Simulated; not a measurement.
# I2PbZn, PBE: a self-consistent calculation at fixed positions

Program: an electronic-structure code (development build), plane waves with its own PAW datasets. The cell is a known structure type with other elements put in, then strained and with its atoms displaced. It was generated, and needn't be a real material.

## Input

Lengths are in Å, energies in eV and positions fractional. Keys for the starting density, mixing and convergence are left out.

```yaml
crystal:
  lattice:
    - [0.046623, 3.693184, 3.711588]
    - [3.814956, -0.049346, 3.807558]
    - [3.779074, 3.753272, -0.013465]
  atoms:
    - { symbol: I, position: [0.209549, 0.174626, 0.270682] }
    - { symbol: I, position: [0.726512, 0.897615, 0.685798] }
    - { symbol: Pb, position: [0.603337, 0.426285, 0.513914] }
    - { symbol: Zn, position: [0.974866, 0.974811, 0.069311] }
kpoints:
  mp_grid: { grid: [4, 4, 4], shift: [0.5, 0.5, 0.0] }
magnetization:
  spin_polarized: false
scf:
  occupations: { method: fermi_dirac }
  lower_state_search: "off"
hamiltonian:
  pseudopotentials: { kind: paw }
  xc: pbe
basis:
  ecutwfc: 420
```

## Result

- Free energy: -30246.4997 eV per cell, -7561.6249 eV per atom (its zero depends on the PAW datasets)
- Energy extrapolated to zero smearing: -30246.4706 eV per cell
- Valence electrons: 60
- k-points at the start of the run: 32
- Spin: not polarised

Electrons near each atom are the smooth valence density's integral over a sphere (radii in Å: I 1.40, Pb 1.40, Zn 1.40). The spheres may overlap, only waves up to 11 Å⁻¹ are summed, and the values aren't ionic charges.

| Atom | Electrons |
|---|---|
| I 1 | 15.27 |
| I 2 | 15.43 |
| Pb 3 | 12.34 |
| Zn 4 | 11.09 |

Long-wave Fourier components of the smooth valence density, as its integral over the cell times exp(-iG·r), in electrons:

| h k l | d, Å | Re | Im |
|---|---|---|---|
| 0 1 0 | 4.414 | 17.2 | -6.67 |
| 0 0 1 | 4.359 | -7.72 | -4.22 |
| 1 1 1 | 4.337 | -11.8 | 0.24 |
| 1 0 0 | 4.266 | 3.17 | 7.78 |
| 0 1 1 | 3.773 | -4.11 | 2.72 |
| 1 1 0 | 3.764 | 0.50 | 1.68 |
| 1 0 1 | 3.747 | -6.22 | -16.4 |
| 0 1 -1 | 2.695 | 21.9 | 4.11 |
| 1 2 1 | 2.695 | 21.3 | 0.69 |
| 1 1 2 | 2.663 | 30.0 | -2.10 |
| 1 -1 0 | 2.654 | 23.9 | 0.28 |
| 1 0 -1 | 2.636 | 28.9 | 2.03 |
| 2 1 1 | 2.618 | 26.1 | -0.11 |
| 1 2 0 | 2.301 | -13.7 | 5.66 |

This state isn't known to be the ground state.
